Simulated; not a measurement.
# Pr2Te2, PBE +U: a self-consistent calculation at fixed positions

Program: an electronic-structure code (development build), plane waves with its own PAW datasets. The cell is strained, with displaced atoms. It was generated, and needn't be a real material.

## Input

Lengths are in Å, energies in eV and positions fractional. Keys for the starting density, mixing and convergence are left out.

```yaml
crystal:
  lattice:
    - [-3.230117, 6.567527, 3.229243]
    - [3.147148, 0.012724, 3.120825]
    - [3.170425, 3.259194, -0.010553]
  atoms:
    - { symbol: Pr, position: [0.994914, 0.970519, 0.99319], spin: 2.0 }
    - { symbol: Pr, position: [0.500704, 0.519252, 0.006791], spin: 2.0 }
    - { symbol: Te, position: [0.248486, 0.735036, 0.502224] }
    - { symbol: Te, position: [0.728376, 0.257411, 0.486661] }
kpoints:
  mp_grid: { grid: [3, 5, 5], shift: [0.5, 0.0, 0.5] }
magnetization:
  spin_polarized: true
scf:
  occupations: { method: methfessel_paxton, width: 0.2348 }
hamiltonian:
  pseudopotentials: { kind: paw }
  xc: pbe
  hubbard:
    projectors: all-electron-ortho-atomic
    sites: [{ species: Pr, l: f, u_eff: 4.01 }]
basis:
  ecutwfc: 420
```

## Result

- Free energy: -27833.5274 eV per cell, -6958.3818 eV per atom (its zero depends on the PAW datasets)
- Energy extrapolated to zero smearing: -27833.5263 eV per cell
- Valence electrons: 58
- k-points at the start of the run: 38
- Spin: collinear
- Total spin moment of the cell: about 4.8 μB

Electrons near each atom are the smooth valence density's integral over a sphere (radii in Å: Pr 1.40, Te 1.40). The spheres may overlap, only waves up to 11 Å⁻¹ are summed, and the values aren't ionic charges. The spin moments are the program's own, from other spheres that don't overlap.

| Atom | Electrons | Spin moment, μB |
|---|---|---|
| Pr 1 | 10.42 | 2.32 |
| Pr 2 | 10.41 | 2.12 |
| Te 3 | 14.26 | -0.02 |
| Te 4 | 14.28 | -0.02 |

Long-wave Fourier components of the smooth valence density, as its integral over the cell times exp(-iG·r), in electrons:

| h k l | d, Å | Re | Im |
|---|---|---|---|
| 1 0 0 | 7.487 | -1.83 | 0.27 |
| 1 0 1 | 3.905 | 2.58 | 1.22 |
| 0 1 1 | 3.818 | 0.42 | 2.95 |
| 0 1 0 | 3.784 | -1.63 | 2.24 |
| 2 0 0 | 3.743 | -7.37 | -2.82 |
| 0 0 1 | 3.696 | -7.73 | -0.77 |
| 1 1 1 | 3.678 | -7.89 | -2.25 |
| 1 -1 0 | 3.659 | -7.66 | -1.34 |
| 2 0 1 | 3.268 | 32.1 | 3.91 |
| 1 -1 -1 | 3.179 | 31.6 | 0.05 |
| 1 1 0 | 3.152 | 31.3 | 2.43 |
| 2 1 1 | 2.950 | 1.81 | 2.95 |
| 2 -1 0 | 2.945 | 3.65 | -0.86 |
| 1 0 -1 | 2.930 | 0.32 | -0.27 |

This state isn't known to be the ground state. An open f shell has many self-consistent states, and a run often ends in a higher one.
